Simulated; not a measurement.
# CuMn2P2H8, PBE: a self-consistent calculation at fixed positions

Program: an electronic-structure code (development build), plane waves with its own PAW datasets. The cell is disordered. It was generated, and needn't be a real material.

## Input

Lengths are in Å, energies in eV and positions fractional. Keys for the starting density, mixing and convergence are left out.

```yaml
crystal:
  lattice:
    - [4.261823, -0.277828, -0.391847]
    - [-0.126748, 6.851627, -0.237035]
    - [-0.138857, 0.324275, 4.996564]
  atoms:
    - { symbol: Cu, position: [0.294748, 0.539348, 0.040799] }
    - { symbol: Mn, position: [0.174529, 0.255538, 0.565686] }
    - { symbol: Mn, position: [0.719326, 0.589697, 0.580927] }
    - { symbol: P, position: [0.034141, 0.912133, 0.891733] }
    - { symbol: P, position: [0.768939, 0.258311, 0.990104] }
    - { symbol: H, position: [0.3565, 0.848932, 0.218434] }
    - { symbol: H, position: [0.243375, 0.706576, 0.644276] }
    - { symbol: H, position: [0.782395, 0.991121, 0.192608] }
    - { symbol: H, position: [0.501911, 0.850017, 0.94702] }
    - { symbol: H, position: [0.054111, 0.735436, 0.292114] }
    - { symbol: H, position: [0.273687, 0.213761, 0.128552] }
    - { symbol: H, position: [0.742583, 0.748829, 0.127957] }
    - { symbol: H, position: [0.191995, 0.939769, 0.422215] }
kpoints:
  mp_grid: { grid: [4, 3, 4], shift: [0.5, 0.0, 0.5] }
magnetization:
  spin_polarized: false
scf:
  occupations: { method: fermi_dirac }
  lower_state_search: "off"
hamiltonian:
  pseudopotentials: { kind: paw }
  xc: pbe
basis:
  ecutwfc: 420
```

## Result

- Free energy: -16044.2699 eV per cell, -1234.1746 eV per atom (its zero depends on the PAW datasets)
- Energy extrapolated to zero smearing: -16044.0164 eV per cell
- Valence electrons: 67
- k-points at the start of the run: 24
- Spin: not polarised

Electrons near each atom are the smooth valence density's integral over a sphere (radii in Å: Cu 1.40, Mn 1.40, P 1.39, H 0.66). The spheres may overlap, only waves up to 11 Å⁻¹ are summed, and the values aren't ionic charges.

| Atom | Electrons |
|---|---|
| Cu 1 | 18.10 |
| Mn 2 | 13.79 |
| Mn 3 | 13.82 |
| P 4 | 4.10 |
| P 5 | 3.98 |
| H 6 | 0.50 |
| H 7 | 0.50 |
| H 8 | 0.50 |
| H 9 | 0.52 |
| H 10 | 0.52 |
| H 11 | 0.50 |
| H 12 | 0.52 |
| H 13 | 0.51 |

Long-wave Fourier components of the smooth valence density, as its integral over the cell times exp(-iG·r), in electrons:

| h k l | d, Å | Re | Im |
|---|---|---|---|
| 0 1 0 | 6.833 | -23.6 | -0.34 |
| 0 0 1 | 4.970 | 0.32 | 6.39 |
| 1 0 0 | 4.244 | 1.65 | -14.0 |
| 0 1 1 | 4.060 | -1.22 | 6.20 |
| 0 1 -1 | 3.979 | -6.57 | 8.56 |
| 1 -1 0 | 3.736 | 17.3 | 11.3 |
| 1 1 0 | 3.487 | -2.36 | -1.79 |
| 1 0 -1 | 3.439 | -1.37 | -14.6 |
| 0 2 0 | 3.417 | 4.29 | -13.3 |
| 1 -1 -1 | 3.171 | -19.8 | 9.63 |
| 1 0 1 | 3.050 | -10.7 | -8.96 |
| 1 1 -1 | 2.981 | 10.2 | 30.0 |
| 0 2 1 | 2.844 | 17.9 | -2.20 |
| 1 -1 1 | 2.830 | -8.16 | 22.5 |

This state isn't known to be the ground state.
